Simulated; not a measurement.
# Eu2F4, PBE: a self-consistent calculation at fixed positions

Program: an electronic-structure code (development build), plane waves with its own PAW datasets. The cell is strained, with displaced atoms. It was generated, and needn't be a real material.

## Input

Lengths are in Å, energies in eV and positions fractional. Keys for the starting density, mixing and convergence are left out.

```yaml
crystal:
  lattice:
    - [-2.84872, 0.005943, 2.896996]
    - [2.840788, -0.011096, 2.889063]
    - [-0.017039, 5.896995, -0.005153]
  atoms:
    - { symbol: Eu, position: [0.999489, 0.021032, 0.99612], spin: 7.0 }
    - { symbol: Eu, position: [0.498821, 0.507146, 0.509315], spin: 7.0 }
    - { symbol: F, position: [0.941755, 0.508047, 0.240807] }
    - { symbol: F, position: [0.495692, 0.989883, 0.747971] }
    - { symbol: F, position: [0.023427, 0.490465, 0.754869] }
    - { symbol: F, position: [0.51971, 0.997762, 0.245524] }
kpoints:
  mp_grid: { grid: [5, 5, 3], shift: [0.5, 0.0, 0.5] }
magnetization:
  spin_polarized: true
scf:
  occupations: { method: fermi_dirac }
hamiltonian:
  pseudopotentials: { kind: paw }
  xc: pbe
basis:
  ecutwfc: 420
```

## Result

- Free energy: -20777.6291 eV per cell, -3462.9382 eV per atom (its zero depends on the PAW datasets)
- Energy extrapolated to zero smearing: -20777.6068 eV per cell
- Valence electrons: 62
- k-points at the start of the run: 38
- Spin: collinear
- Total spin moment of the cell: about 14.0 μB

Electrons near each atom are the smooth valence density's integral over a sphere (radii in Å: Eu 1.40, F 0.96). The spheres may overlap, only waves up to 11 Å⁻¹ are summed, and the values aren't ionic charges. The spin moments are the program's own, from other spheres that don't overlap.

| Atom | Electrons | Spin moment, μB |
|---|---|---|
| Eu 1 | 14.87 | 6.65 |
| Eu 2 | 14.87 | 6.67 |
| F 3 | 6.72 | 0.00 |
| F 4 | 6.73 | 0.00 |
| F 5 | 6.73 | 0.00 |
| F 6 | 6.72 | 0.00 |

Long-wave Fourier components of the smooth valence density, as its integral over the cell times exp(-iG·r), in electrons:

| h k l | d, Å | Re | Im |
|---|---|---|---|
| 0 0 1 | 5.897 | 0.72 | 1.15 |
| 1 0 0 | 4.062 | -0.43 | 1.87 |
| 0 1 0 | 4.051 | -0.08 | -0.63 |
| 1 0 1 | 3.350 | 25.8 | 0.15 |
| 0 1 -1 | 3.348 | 20.6 | -1.50 |
| 1 0 -1 | 3.341 | 18.0 | 0.31 |
| 0 1 1 | 3.331 | 21.3 | -2.25 |
| 0 0 2 | 2.949 | -2.59 | -1.41 |
| 1 1 0 | 2.893 | -2.38 | -2.69 |
| 1 -1 0 | 2.845 | -2.18 | 1.62 |
| 1 1 -1 | 2.599 | 0.39 | -1.33 |
| 1 1 1 | 2.595 | -1.52 | -0.39 |
| 1 -1 1 | 2.568 | -3.17 | 0.96 |
| 1 -1 -1 | 2.556 | 2.07 | 0.28 |

This state isn't known to be the ground state.
